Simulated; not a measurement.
# N4O4S6, a composed functional: a self-consistent calculation at fixed positions

Program: an electronic-structure code (development build), plane waves with its own PAW datasets. The cell is a known structure type with other elements put in, at an estimated volume, with no exact symmetry. It was generated, and needn't be a real material.

## Input

Lengths are in Å, energies in eV and positions fractional. Keys for the starting density, mixing and convergence are left out.

```yaml
crystal:
  lattice:
    - [-6.82570028, -0.01421188, -0.01370998]
    - [-0.00947492, -4.58614378, 0.00512945]
    - [-0.98336509, 2.2817585, 8.55127018]
  atoms:
    - { symbol: "N", position: [0.879084, 0.214256, 0.310916] }
    - { symbol: "N", position: [0.609288, 0.870338, 0.685592] }
    - { symbol: "N", position: [0.104185, 0.809887, 0.68234] }
    - { symbol: "N", position: [0.363457, 0.098895, 0.315203] }
    - { symbol: O, position: [0.810504, 0.709299, 0.133873] }
    - { symbol: O, position: [0.668469, 0.560411, 0.879417] }
    - { symbol: O, position: [0.187558, 0.301064, 0.865568] }
    - { symbol: O, position: [0.329535, 0.445569, 0.147785] }
    - { symbol: S, position: [0.760407, 0.825813, 0.99379] }
    - { symbol: S, position: [0.251734, 0.121646, 0.01419] }
    - { symbol: S, position: [0.862298, 0.891138, 0.322025] }
    - { symbol: S, position: [0.623312, 0.558362, 0.69828] }
    - { symbol: S, position: [0.125384, 0.110468, 0.667414] }
    - { symbol: S, position: [0.369845, 0.470411, 0.298318] }
kpoints:
  mp_grid: { grid: [3, 4, 2], shift: [0.0, 0.0, 0.5] }
magnetization:
  spin_polarized: false
scf:
  occupations: { method: fermi_dirac }
  lower_state_search: "off"
hamiltonian:
  pseudopotentials: { kind: paw }
  xc:
    exchange: { pbe: { weight: 1.0, kappa: 0.925, mu: 0.1689 } }
    correlation: lyp
basis:
  ecutwfc: 420
```

## Result

- Free energy: -9126.4057 eV per cell, -651.8861 eV per atom (its zero depends on the PAW datasets)
- Energy extrapolated to zero smearing: -9126.3869 eV per cell
- Valence electrons: 80
- k-points at the start of the run: 12
- Spin: not polarised

Electrons near each atom are the smooth valence density's integral over a sphere (radii in Å: N 1.02, O 0.95, S 1.32). The spheres may overlap, only waves up to 11 Å⁻¹ are summed, and the values aren't ionic charges.

| Atom | Electrons |
|---|---|
| N 1 | 4.90 |
| N 2 | 5.01 |
| N 3 | 5.07 |
| N 4 | 4.58 |
| O 5 | 5.91 |
| O 6 | 5.94 |
| O 7 | 5.60 |
| O 8 | 6.11 |
| S 9 | 6.81 |
| S 10 | 5.40 |
| S 11 | 6.20 |
| S 12 | 6.57 |
| S 13 | 6.29 |
| S 14 | 7.10 |

Long-wave Fourier components of the smooth valence density, as its integral over the cell times exp(-iG·r), in electrons:

| h k l | d, Å | Re | Im |
|---|---|---|---|
| 0 0 1 | 8.556 | 10.1 | -1.19 |
| 1 0 0 | 6.782 | -0.79 | -0.12 |
| 1 0 1 | 5.633 | -2.25 | 0.93 |
| 1 0 -1 | 5.045 | -0.72 | 0.83 |
| 0 1 0 | 4.432 | -0.60 | 2.00 |
| 0 1 -1 | 4.427 | -1.89 | 0.50 |
| 0 0 2 | 4.278 | -16.3 | -0.65 |
| 1 0 2 | 3.818 | 0.25 | 0.95 |
| 1 1 0 | 3.768 | -11.1 | -2.14 |
| 1 -1 1 | 3.751 | 15.0 | -0.42 |
| 1 1 -1 | 3.665 | -25.0 | 0.16 |
| 1 -1 0 | 3.655 | 27.7 | -0.05 |
| 0 1 1 | 3.578 | -12.8 | 0.89 |
| 0 1 -2 | 3.570 | -10.2 | 1.55 |

This state isn't known to be the ground state.
